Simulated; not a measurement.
# BaPtGe3, HSE06: a self-consistent calculation at fixed positions

Program: an electronic-structure code (development build), plane waves with its own PAW datasets. The cell is strained, with displaced atoms. It was generated, and needn't be a real material.

## Input

Lengths are in Å, energies in eV and positions fractional. Keys for the starting density, mixing and convergence are left out.

```yaml
crystal:
  lattice:
    - [0.023112, 4.528958, -0.001531]
    - [4.538151, 0.023112, 0.01461]
    - [2.264249, 2.277752, -5.094267]
  atoms:
    - { symbol: Ba, position: [0.004749, 0.005546, 0.99424] }
    - { symbol: Pt, position: [0.639771, 0.663843, 0.692345] }
    - { symbol: Ge, position: [0.391096, 0.403627, 0.20212] }
    - { symbol: Ge, position: [0.751275, 0.2482, 0.491429] }
    - { symbol: Ge, position: [0.218902, 0.73431, 0.502045] }
kpoints:
  mp_grid: { grid: [3, 3, 2], shift: [0, 0, 0] }
magnetization:
  spin_polarized: false
scf:
  occupations: { method: fermi_dirac, width: 0.107 }
hamiltonian:
  pseudopotentials: { kind: paw }
  xc: hse06
basis:
  ecutwfc: 420
```

## Result

The hybrid ran on the mesh above. Its free energy and density were then corrected to a 4×4×4 mesh, by adding the change that a PBE run showed between the two meshes.

- Free energy: -31370.4379 eV per cell, -6274.0876 eV per atom (its zero depends on the PAW datasets)
- Valence electrons: 70
- k-points at the start of the run: 10
- Spin: not polarised

Electrons near each atom are the smooth valence density's integral over a sphere (radii in Å: Ba 1.40, Pt 1.40, Ge 1.40). The spheres may overlap, only waves up to 11 Å⁻¹ are summed, and the values aren't ionic charges.

| Atom | Electrons |
|---|---|
| Ba 1 | 7.36 |
| Pt 2 | 17.26 |
| Ge 3 | 12.97 |
| Ge 4 | 13.07 |
| Ge 5 | 13.09 |

Long-wave Fourier components of the smooth valence density, as its integral over the cell times exp(-iG·r), in electrons:

| h k l | d, Å | Re | Im |
|---|---|---|---|
| 0 0 1 | 5.101 | -19.2 | 2.25 |
| 0 1 0 | 4.156 | -11.9 | 5.14 |
| 1 0 1 | 4.140 | -12.3 | -5.87 |
| 1 0 0 | 4.138 | -9.81 | 3.50 |
| 0 1 1 | 4.136 | -11.7 | -3.82 |
| 1 1 1 | 3.222 | 5.76 | -3.00 |
| 1 -1 0 | 3.189 | 5.12 | 1.76 |
| 0 1 -1 | 2.730 | 16.7 | -7.13 |
| 1 1 0 | 2.729 | 19.8 | 1.94 |
| 1 0 2 | 2.720 | 15.7 | 7.47 |
| 1 1 2 | 2.719 | 19.7 | 3.90 |
| 1 0 -1 | 2.718 | 13.0 | -5.65 |
| 0 1 2 | 2.713 | 15.7 | 5.70 |
| 1 -1 1 | 2.710 | 19.4 | 1.28 |

This state isn't known to be the ground state.
